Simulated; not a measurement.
# Zn2Se6P2, PBE: a self-consistent calculation at fixed positions

Program: an electronic-structure code (development build), plane waves with its own PAW datasets. The cell is a known structure type with other elements put in, then strained and with its atoms displaced. It was generated, and needn't be a real material.

## Input

Lengths are in Å, energies in eV and positions fractional. Keys for the starting density, mixing and convergence are left out.

```yaml
crystal:
  lattice:
    - [6.261977, 0.038441, 0.042767]
    - [-3.097698, 5.331052, -0.070629]
    - [0.022759, -3.626615, 6.566718]
  atoms:
    - { symbol: Zn, position: [0.184519, 0.329418, 0.485734] }
    - { symbol: Zn, position: [0.861378, 0.681247, 0.520719] }
    - { symbol: Se, position: [0.404434, 0.170901, 0.252492] }
    - { symbol: Se, position: [0.081137, 0.519335, 0.259629] }
    - { symbol: Se, position: [0.750608, 0.847032, 0.257051] }
    - { symbol: Se, position: [0.600908, 0.856043, 0.75836] }
    - { symbol: Se, position: [0.893033, 0.504186, 0.731285] }
    - { symbol: Se, position: [0.249241, 0.156119, 0.759305] }
    - { symbol: P, position: [0.429116, 0.883325, 0.335323] }
    - { symbol: P, position: [0.529683, 0.095553, 0.666172] }
kpoints:
  mp_grid: { grid: [4, 4, 3], shift: [0.5, 0.5, 0.0] }
magnetization:
  spin_polarized: false
scf:
  occupations: { method: fermi_dirac }
  lower_state_search: "off"
hamiltonian:
  pseudopotentials: { kind: paw }
  xc: pbe
basis:
  ecutwfc: 420
```

## Result

- Free energy: -40965.4992 eV per cell, -4096.5499 eV per atom (its zero depends on the PAW datasets)
- Energy extrapolated to zero smearing: -40965.4991 eV per cell
- Valence electrons: 130
- k-points at the start of the run: 24
- Spin: not polarised

Electrons near each atom are the smooth valence density's integral over a sphere (radii in Å: Zn 1.40, Se 1.40, P 1.39). The spheres may overlap, only waves up to 11 Å⁻¹ are summed, and the values aren't ionic charges.

| Atom | Electrons |
|---|---|
| Zn 1 | 11.18 |
| Zn 2 | 11.37 |
| Se 3 | 15.15 |
| Se 4 | 15.31 |
| Se 5 | 15.11 |
| Se 6 | 15.19 |
| Se 7 | 15.14 |
| Se 8 | 15.30 |
| P 9 | 5.46 |
| P 10 | 5.55 |

Long-wave Fourier components of the smooth valence density, as its integral over the cell times exp(-iG·r), in electrons:

| h k l | d, Å | Re | Im |
|---|---|---|---|
| 0 0 1 | 6.533 | -27.5 | 0.37 |
| 1 0 0 | 5.240 | 4.83 | -0.14 |
| 0 1 -1 | 5.185 | 6.72 | -2.79 |
| 1 -1 0 | 5.155 | 4.83 | -4.96 |
| 1 -1 1 | 4.755 | 0.43 | 2.73 |
| 1 0 -1 | 4.747 | -2.68 | 1.25 |
| 0 1 0 | 4.659 | -1.01 | 1.25 |
| 0 1 -2 | 3.647 | -13.5 | -4.22 |
| 1 0 1 | 3.643 | -15.5 | -0.20 |
| 1 -1 -1 | 3.583 | -10.2 | 1.39 |
| 0 0 2 | 3.266 | -52.6 | 1.94 |
| 1 -1 2 | 3.199 | 2.61 | 4.40 |
| 1 0 -2 | 3.175 | 4.07 | -0.01 |
| 0 1 1 | 3.134 | 9.63 | 0.66 |

This state isn't known to be the ground state.
